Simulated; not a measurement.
# Cs3Se2O8H, PBE: a self-consistent calculation at fixed positions

Program: an electronic-structure code (development build), plane waves with its own PAW datasets. The cell matches entry 2100810 of the Crystallography Open Database, at 0.982 times its volume per atom.

## Input

Lengths are in Å, energies in eV and positions fractional. Keys for the starting density, mixing and convergence are left out.

```yaml
crystal:
  lattice:
    - [5.39103883, 3.15867707, 0.0]
    - [5.39103883, -3.15867707, 0.0]
    - [3.18147088, 0.0, -7.72456613]
  atoms:
    - { symbol: Cs, position: [0.0, 0.0, 0.0] }
    - { symbol: Cs, position: [0.19775, 0.19775, 0.39309] }
    - { symbol: Cs, position: [0.80225, 0.80225, 0.60691] }
    - { symbol: Se, position: [0.42695, 0.42695, 0.76459] }
    - { symbol: Se, position: [0.57305, 0.57305, 0.23541] }
    - { symbol: O, position: [0.6984, 0.27338, 0.30997] }
    - { symbol: O, position: [0.72662, 0.3016, 0.69003] }
    - { symbol: O, position: [0.3016, 0.72662, 0.69003] }
    - { symbol: O, position: [0.27338, 0.6984, 0.30997] }
    - { symbol: O, position: [0.39012, 0.39012, 0.97966] }
    - { symbol: O, position: [0.60988, 0.60988, 0.02034] }
    - { symbol: O, position: [0.28684, 0.28684, 0.73664] }
    - { symbol: O, position: [0.71316, 0.71316, 0.26336] }
    - { symbol: H, position: [0.5, 0.5, 0.0] }
kpoints:
  mp_grid: { grid: [4, 4, 3], shift: [0.5, 0.5, 0.5] }
magnetization:
  spin_polarized: false
scf:
  occupations: { method: gaussian, width: 0.0102 }
hamiltonian:
  pseudopotentials: { kind: paw }
  xc: pbe
basis:
  ecutwfc: 420
```

## Result

- Free energy: -32503.4447 eV per cell, -2321.6746 eV per atom (its zero depends on the PAW datasets)
- Energy extrapolated to zero smearing: -32503.4447 eV per cell
- Valence electrons: 108
- k-points at the start of the run: 16
- Spin: not polarised

Electrons near each atom are the smooth valence density's integral over a sphere (radii in Å: Cs 1.40, Se 1.40, O 0.95, H 0.66). The spheres may overlap, only waves up to 11 Å⁻¹ are summed, and the values aren't ionic charges.

| Atom | Electrons |
|---|---|
| Cs 1 | 6.71 |
| Cs 2 | 6.70 |
| Cs 3 | 6.70 |
| Se 4 | 18.50 |
| Se 5 | 18.50 |
| O 6 | 5.81 |
| O 7 | 5.81 |
| O 8 | 5.81 |
| O 9 | 5.81 |
| O 10 | 5.82 |
| O 11 | 5.82 |
| O 12 | 5.81 |
| O 13 | 5.81 |
| H 14 | 0.74 |

Long-wave Fourier components of the smooth valence density, as its integral over the cell times exp(-iG·r), in electrons:

| h k l | d, Å | Re | Im |
|---|---|---|---|
| 0 0 1 | 7.725 | 1.31 | 0.00 |
| 0 1 0 | 5.336 | -31.2 | 0.00 |
| 1 0 0 | 5.336 | -31.2 | 0.00 |
| 1 1 1 | 5.183 | -17.9 | 0.00 |
| 1 1 0 | 4.985 | 27.3 | 0.00 |
| 0 1 1 | 4.880 | 9.73 | 0.00 |
| 1 0 1 | 4.880 | 9.73 | 0.00 |
| 0 1 -1 | 4.024 | -21.9 | 0.00 |
| 1 0 -1 | 4.024 | -21.9 | 0.00 |
| 0 0 2 | 3.862 | -31.6 | 0.00 |
| 1 1 2 | 3.843 | -16.9 | 0.00 |
| 1 1 -1 | 3.609 | 30.3 | 0.00 |
| 0 1 2 | 3.484 | 31.6 | 0.00 |
| 1 0 2 | 3.484 | 31.6 | 0.00 |

This state isn't known to be the ground state.
